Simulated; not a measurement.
# Lu2Te2Tb2, PBE: a self-consistent calculation at fixed positions

Program: an electronic-structure code (development build), plane waves with its own PAW datasets. The cell is a known structure type with other elements put in, then strained and with its atoms displaced. It was generated, and needn't be a real material.

## Input

Lengths are in Å, energies in eV and positions fractional. Keys for the starting density, mixing and convergence are left out.

```yaml
crystal:
  lattice:
    - [4.556057, 0.177631, -0.013718]
    - [0.177631, 4.328204, 0.146121]
    - [-0.025818, 0.275016, 8.815334]
  atoms:
    - { symbol: Lu, position: [0.74237, 0.235957, 0.018375] }
    - { symbol: Lu, position: [0.304341, 0.764944, 0.967673] }
    - { symbol: Te, position: [0.240705, 0.264139, 0.233844] }
    - { symbol: Te, position: [0.711404, 0.730894, 0.778648] }
    - { symbol: Tb, position: [0.305809, 0.325731, 0.589249] }
    - { symbol: Tb, position: [0.796758, 0.733896, 0.362789] }
kpoints:
  mp_grid: { grid: [4, 4, 2], shift: [0.5, 0.5, 0.5] }
magnetization:
  spin_polarized: false
scf:
  occupations: { method: fermi_dirac }
  lower_state_search: "off"
hamiltonian:
  pseudopotentials: { kind: paw }
  xc: pbe
basis:
  ecutwfc: 420
```

## Result

- Free energy: -63304.9067 eV per cell, -10550.8178 eV per atom (its zero depends on the PAW datasets)
- Energy extrapolated to zero smearing: -63304.0271 eV per cell
- Valence electrons: 120
- k-points at the start of the run: 16
- Spin: not polarised

Electrons near each atom are the smooth valence density's integral over a sphere (radii in Å: Lu 1.40, Te 1.40, Tb 1.40). The spheres may overlap, only waves up to 11 Å⁻¹ are summed, and the values aren't ionic charges.

| Atom | Electrons |
|---|---|
| Lu 1 | 23.06 |
| Lu 2 | 23.17 |
| Te 3 | 14.24 |
| Te 4 | 14.35 |
| Tb 5 | 16.84 |
| Tb 6 | 16.86 |

Long-wave Fourier components of the smooth valence density, as its integral over the cell times exp(-iG·r), in electrons:

| h k l | d, Å | Re | Im |
|---|---|---|---|
| 0 0 1 | 8.801 | 24.4 | -2.15 |
| 1 0 0 | 4.545 | -11.0 | 1.12 |
| 0 0 2 | 4.400 | 19.7 | 6.58 |
| 0 1 0 | 4.311 | -6.96 | 1.52 |
| 1 0 -1 | 4.055 | -7.19 | 15.0 |
| 1 0 1 | 4.022 | -5.85 | -5.71 |
| 0 1 1 | 3.976 | -2.25 | -0.39 |
| 0 1 -1 | 3.776 | 20.6 | 4.48 |
| 1 1 0 | 3.261 | -5.94 | 2.99 |
| 0 1 2 | 3.185 | -35.4 | -3.26 |
| 1 0 -2 | 3.177 | 9.26 | -8.26 |
| 1 0 2 | 3.146 | -23.1 | -0.08 |
| 1 1 1 | 3.101 | 47.1 | -7.83 |
| 1 1 -1 | 3.017 | 41.3 | -20.5 |

This state isn't known to be the ground state.
